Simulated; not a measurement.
# CdZn4As3TmRu2Ge2, PBE: a self-consistent calculation at fixed positions

Program: an electronic-structure code (development build), plane waves with its own PAW datasets. The cell is a stack of two films. It was generated, and needn't be a real material.

## Input

Lengths are in Å, energies in eV and positions fractional. Keys for the starting density, mixing and convergence are left out.

```yaml
crystal:
  lattice:
    - [3.961505, 0.028603, 0.057852]
    - [0.028603, 4.138353, -0.071081]
    - [0.215361, -0.264606, 15.383882]
  atoms:
    - { symbol: Cd, position: [0.369439, 0.251275, 0.263996] }
    - { symbol: Zn, position: [0.869608, 0.250992, 0.045966] }
    - { symbol: Zn, position: [0.369815, 0.744821, 0.049549] }
    - { symbol: Zn, position: [0.861174, 0.253537, 0.47434] }
    - { symbol: Zn, position: [0.379392, 0.756282, 0.481431] }
    - { symbol: As, position: [0.865255, 0.749056, 0.130635] }
    - { symbol: As, position: [0.865725, 0.756842, 0.399089] }
    - { symbol: As, position: [0.352087, 0.256988, 0.577795] }
    - { symbol: Tm, position: [0.177499, 0.442814, 0.7543] }
    - { symbol: Ru, position: [0.188266, 0.947396, 0.920477] }
    - { symbol: Ru, position: [0.671222, 0.432481, 0.923342] }
    - { symbol: Ge, position: [0.661573, 0.930333, 0.841858] }
    - { symbol: Ge, position: [0.671184, 0.942925, 0.671468] }
kpoints:
  mp_grid: { grid: [5, 4, 2], shift: [0.0, 0.0, 0.0] }
magnetization:
  spin_polarized: false
scf:
  occupations: { method: fermi_dirac }
  lower_state_search: "off"
hamiltonian:
  pseudopotentials: { kind: paw }
  xc: pbe
basis:
  ecutwfc: 420
```

## Result

- Free energy: -69355.0757 eV per cell, -5335.0058 eV per atom (its zero depends on the PAW datasets)
- Energy extrapolated to zero smearing: -69354.7747 eV per cell
- Valence electrons: 196
- k-points at the start of the run: 22
- Spin: not polarised

Electrons near each atom are the smooth valence density's integral over a sphere (radii in Å: Cd 1.40, Zn 1.40, As 1.40, Tm 1.40, Ru 1.40, Ge 1.40). The spheres may overlap, only waves up to 11 Å⁻¹ are summed, and the values aren't ionic charges.

| Atom | Electrons |
|---|---|
| Cd 1 | 18.53 |
| Zn 2 | 11.72 |
| Zn 3 | 11.74 |
| Zn 4 | 11.48 |
| Zn 5 | 11.54 |
| As 6 | 14.17 |
| As 7 | 14.27 |
| As 8 | 14.28 |
| Tm 9 | 20.90 |
| Ru 10 | 15.46 |
| Ru 11 | 15.38 |
| Ge 12 | 13.73 |
| Ge 13 | 12.94 |

Long-wave Fourier components of the smooth valence density, as its integral over the cell times exp(-iG·r), in electrons:

| h k l | d, Å | Re | Im |
|---|---|---|---|
| 0 0 1 | 15.372 | 11.9 | 18.6 |
| 0 0 2 | 7.686 | 15.3 | 11.3 |
| 0 0 3 | 5.124 | -7.54 | -7.72 |
| 0 1 0 | 4.136 | 3.52 | -2.74 |
| 0 1 -1 | 4.029 | -4.83 | 8.99 |
| 1 0 0 | 3.960 | -7.21 | -0.17 |
| 0 1 1 | 3.960 | 4.51 | 10.4 |
| 1 0 1 | 3.862 | 10.4 | 2.13 |
| 0 0 4 | 3.843 | 9.19 | 6.03 |
| 1 0 -1 | 3.808 | 0.33 | 12.0 |
| 0 1 -2 | 3.696 | 11.7 | 11.4 |
| 0 1 2 | 3.591 | 1.56 | 13.9 |
| 1 0 2 | 3.562 | -1.17 | 17.8 |
| 1 0 -2 | 3.479 | 8.94 | 12.2 |

This state isn't known to be the ground state.
